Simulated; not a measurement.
# SbMgCu, r2SCAN +U: a self-consistent calculation at fixed positions

Program: an electronic-structure code (development build), plane waves with its own PAW datasets. The cell matches entry 1536177 of the Crystallography Open Database, at 0.979 times its volume per atom.

## Input

Lengths are in Å, energies in eV and positions fractional. Keys for the starting density, mixing and convergence are left out.

```yaml
crystal:
  lattice:
    - [0.0, 3.062032, 3.062032]
    - [3.062032, 0.0, 3.062032]
    - [3.062032, 3.062032, 0.0]
  atoms:
    - { symbol: Sb, position: [0.0, 0.0, 0.0] }
    - { symbol: Mg, position: [0.5, 0.5, 0.5] }
    - { symbol: Cu, position: [0.25, 0.25, 0.25] }
kpoints:
  mp_grid: { grid: [5, 5, 5], shift: [0.0, 0.0, 0.0] }
magnetization:
  spin_polarized: false
scf:
  occupations: { method: fermi_dirac }
  lower_state_search: "off"
hamiltonian:
  pseudopotentials: { kind: paw }
  xc: r2scan
  hubbard:
    projectors: all-electron-ortho-atomic
    sites: [{ species: Cu, l: d, u_eff: 5.38 }]
basis:
  ecutwfc: 500
```

## Result

- Free energy: -15057.2974 eV per cell, -5019.0991 eV per atom (its zero depends on the PAW datasets)
- Energy extrapolated to zero smearing: -15057.2919 eV per cell
- Valence electrons: 44
- k-points at the start of the run: 10
- Spin: not polarised

Electrons near each atom are the smooth valence density's integral over a sphere (radii in Å: Sb 1.40, Mg 1.40, Cu 1.40). The spheres may overlap, only waves up to 11 Å⁻¹ are summed, and the values aren't ionic charges.

| Atom | Electrons |
|---|---|
| Sb 1 | 13.33 |
| Mg 2 | 8.98 |
| Cu 3 | 18.77 |

Eigenvalues of the Hubbard occupation matrices (for one spin):

- Cu 3 3d: 0.98 0.98 0.98 0.99 0.99

Long-wave Fourier components of the smooth valence density, as its integral over the cell times exp(-iG·r), in electrons:

| h k l | d, Å | Re | Im |
|---|---|---|---|
| 0 1 0 | 3.536 | 2.55 | -15.7 |
| 1 0 0 | 3.536 | 2.55 | -15.7 |
| 0 0 1 | 3.536 | 2.55 | -15.7 |
| 1 1 1 | 3.536 | 2.55 | 15.7 |
| 0 1 1 | 3.062 | 1.40 | 0.00 |
| 1 0 1 | 3.062 | 1.40 | 0.00 |
| 1 1 0 | 3.062 | 1.40 | 0.00 |
| 1 -1 0 | 2.165 | 24.5 | 0.00 |
| 0 1 -1 | 2.165 | 24.5 | 0.00 |
| 1 0 -1 | 2.165 | 24.5 | 0.00 |
| 1 1 2 | 2.165 | 24.5 | 0.00 |
| 1 2 1 | 2.165 | 24.5 | 0.00 |
| 2 1 1 | 2.165 | 24.5 | 0.00 |
| 1 -1 1 | 1.847 | -0.22 | -10.6 |

This state isn't known to be the ground state.
